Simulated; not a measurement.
# Br2Si2S, a composed functional: a self-consistent calculation at fixed positions

Program: an electronic-structure code (development build), plane waves with its own PAW datasets. The cell is a known structure type with other elements put in, then strained and with its atoms displaced. It was generated, and needn't be a real material.

## Input

Lengths are in Å, energies in eV and positions fractional. Keys for the starting density, mixing and convergence are left out.

```yaml
crystal:
  lattice:
    - [-0.055237, 4.338729, -0.005748]
    - [4.321282, -0.055237, 0.08988]
    - [2.021692, 2.148865, -5.322563]
  atoms:
    - { symbol: Br, position: [0.712356, 0.233326, 0.530385] }
    - { symbol: Br, position: [0.28051, 0.769642, 0.476312] }
    - { symbol: Si, position: [0.388279, 0.369429, 0.251024] }
    - { symbol: Si, position: [0.621822, 0.617099, 0.776991] }
    - { symbol: S, position: [0.013337, 0.040515, 0.986257] }
kpoints:
  mp_grid: { grid: [5, 5, 4], shift: [0.5, 0.0, 0.0] }
magnetization:
  spin_polarized: false
scf:
  occupations: { method: gaussian, width: 0.1432 }
  lower_state_search: "off"
hamiltonian:
  pseudopotentials: { kind: paw }
  xc: { exchange: { rpw86: 0.48, rpbe: 0.52 }, correlation: pbe }
basis:
  ecutwfc: 420
```

## Result

- Free energy: -7799.3984 eV per cell, -1559.8797 eV per atom (its zero depends on the PAW datasets)
- Energy extrapolated to zero smearing: -7799.3954 eV per cell
- Valence electrons: 28
- k-points at the start of the run: 51
- Spin: not polarised

Electrons near each atom are the smooth valence density's integral over a sphere (radii in Å: Br 1.40, Si 1.40, S 1.32). The spheres may overlap, only waves up to 11 Å⁻¹ are summed, and the values aren't ionic charges.

| Atom | Electrons |
|---|---|
| Br 1 | 6.27 |
| Br 2 | 6.27 |
| Si 3 | 3.09 |
| Si 4 | 2.97 |
| S 5 | 5.08 |

Long-wave Fourier components of the smooth valence density, as its integral over the cell times exp(-iG·r), in electrons:

| h k l | d, Å | Re | Im |
|---|---|---|---|
| 0 0 1 | 5.361 | -5.07 | 0.57 |
| 0 1 0 | 4.064 | 2.09 | -1.10 |
| 1 0 1 | 4.024 | 1.61 | 0.32 |
| 1 0 0 | 4.019 | -0.59 | -0.28 |
| 0 1 1 | 3.949 | 1.51 | -0.54 |
| 1 -1 0 | 3.100 | -1.04 | 0.14 |
| 1 1 1 | 3.022 | -1.05 | -0.78 |
| 0 1 -1 | 2.811 | 1.75 | -0.68 |
| 1 0 2 | 2.761 | 3.68 | 0.04 |
| 1 0 -1 | 2.756 | 4.82 | -0.26 |
| 1 -1 1 | 2.720 | 6.82 | 0.59 |
| 0 1 2 | 2.699 | 1.82 | -0.21 |
| 0 0 2 | 2.681 | 5.03 | 0.38 |
| 1 1 0 | 2.664 | 6.23 | -0.62 |

This state isn't known to be the ground state.
